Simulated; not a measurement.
# I2Yb2O5PbV, PBE: a self-consistent calculation at fixed positions

Program: an electronic-structure code (development build), plane waves with its own PAW datasets. The cell is a stack of two films. It was generated, and needn't be a real material.

## Input

Lengths are in Å, energies in eV and positions fractional. Keys for the starting density, mixing and convergence are left out.

```yaml
crystal:
  lattice:
    - [3.829366, 0.003231, -0.000432]
    - [0.003231, 3.82772, 0.000982]
    - [-0.001613, 0.003666, 14.315518]
  atoms:
    - { symbol: I, position: [0.739213, 0.613355, 0.484683] }
    - { symbol: I, position: [0.214652, 0.107886, 0.301189] }
    - { symbol: Yb, position: [0.709141, 0.614434, 0.193732] }
    - { symbol: Yb, position: [0.219993, 0.120341, 0.573578] }
    - { symbol: O, position: [0.200105, 0.643618, 0.068328] }
    - { symbol: O, position: [0.700627, 0.096742, 0.067471] }
    - { symbol: Pb, position: [0.784289, 0.330376, 0.729592] }
    - { symbol: V, position: [0.302943, 0.826081, 0.908393] }
    - { symbol: O, position: [0.2832, 0.833648, 0.79317] }
    - { symbol: O, position: [0.288618, 0.390206, 0.943879] }
    - { symbol: O, position: [0.812614, 0.865643, 0.945029] }
kpoints:
  mp_grid: { grid: [5, 5, 2], shift: [0.0, 0.0, 0.0] }
magnetization:
  spin_polarized: true
scf:
  occupations: { method: fermi_dirac, width: 0.0111 }
hamiltonian:
  pseudopotentials: { kind: paw }
  xc: pbe
basis:
  ecutwfc: 420
```

## Result

- Free energy: -60268.7424 eV per cell, -5478.9766 eV per atom (its zero depends on the PAW datasets)
- Energy extrapolated to zero smearing: -60268.7417 eV per cell
- Valence electrons: 139
- k-points at the start of the run: 26
- Spin: collinear
- Total spin moment of the cell: about 2.8 μB

Electrons near each atom are the smooth valence density's integral over a sphere (radii in Å: I 1.40, Yb 1.40, O 0.95, Pb 1.40, V 1.40). The spheres may overlap, only waves up to 11 Å⁻¹ are summed, and the values aren't ionic charges. The spin moments are the program's own, from other spheres that don't overlap.

| Atom | Electrons | Spin moment, μB |
|---|---|---|
| I 1 | 15.23 | -0.01 |
| I 2 | 15.22 | 0.01 |
| Yb 3 | 21.95 | 0.27 |
| Yb 4 | 22.20 | -0.04 |
| O 5 | 5.31 | 0.94 |
| O 6 | 5.26 | 1.04 |
| Pb 7 | 11.92 | -0.05 |
| V 8 | 13.71 | -0.03 |
| O 9 | 5.69 | 0.03 |
| O 10 | 5.57 | 0.15 |
| O 11 | 5.51 | 0.29 |

Long-wave Fourier components of the smooth valence density, as its integral over the cell times exp(-iG·r), in electrons:

| h k l | d, Å | Re | Im |
|---|---|---|---|
| 0 0 1 | 14.316 | -2.03 | -3.65 |
| 0 0 2 | 7.158 | 3.73 | -10.6 |
| 0 0 3 | 4.772 | -16.1 | 29.3 |
| 1 0 0 | 3.829 | -0.74 | -5.15 |
| 0 1 0 | 3.828 | 2.66 | 6.02 |
| 1 0 -1 | 3.700 | -22.6 | 1.17 |
| 1 0 1 | 3.699 | 8.51 | 7.10 |
| 0 1 1 | 3.698 | 4.48 | 31.3 |
| 0 1 -1 | 3.697 | -15.6 | 9.89 |
| 0 0 4 | 3.579 | 15.9 | 0.35 |
| 1 0 -2 | 3.377 | -12.7 | -9.30 |
| 1 0 2 | 3.376 | 15.1 | -12.5 |
| 0 1 2 | 3.376 | -3.82 | 11.2 |
| 0 1 -2 | 3.375 | 16.2 | -2.41 |

This state isn't known to be the ground state.
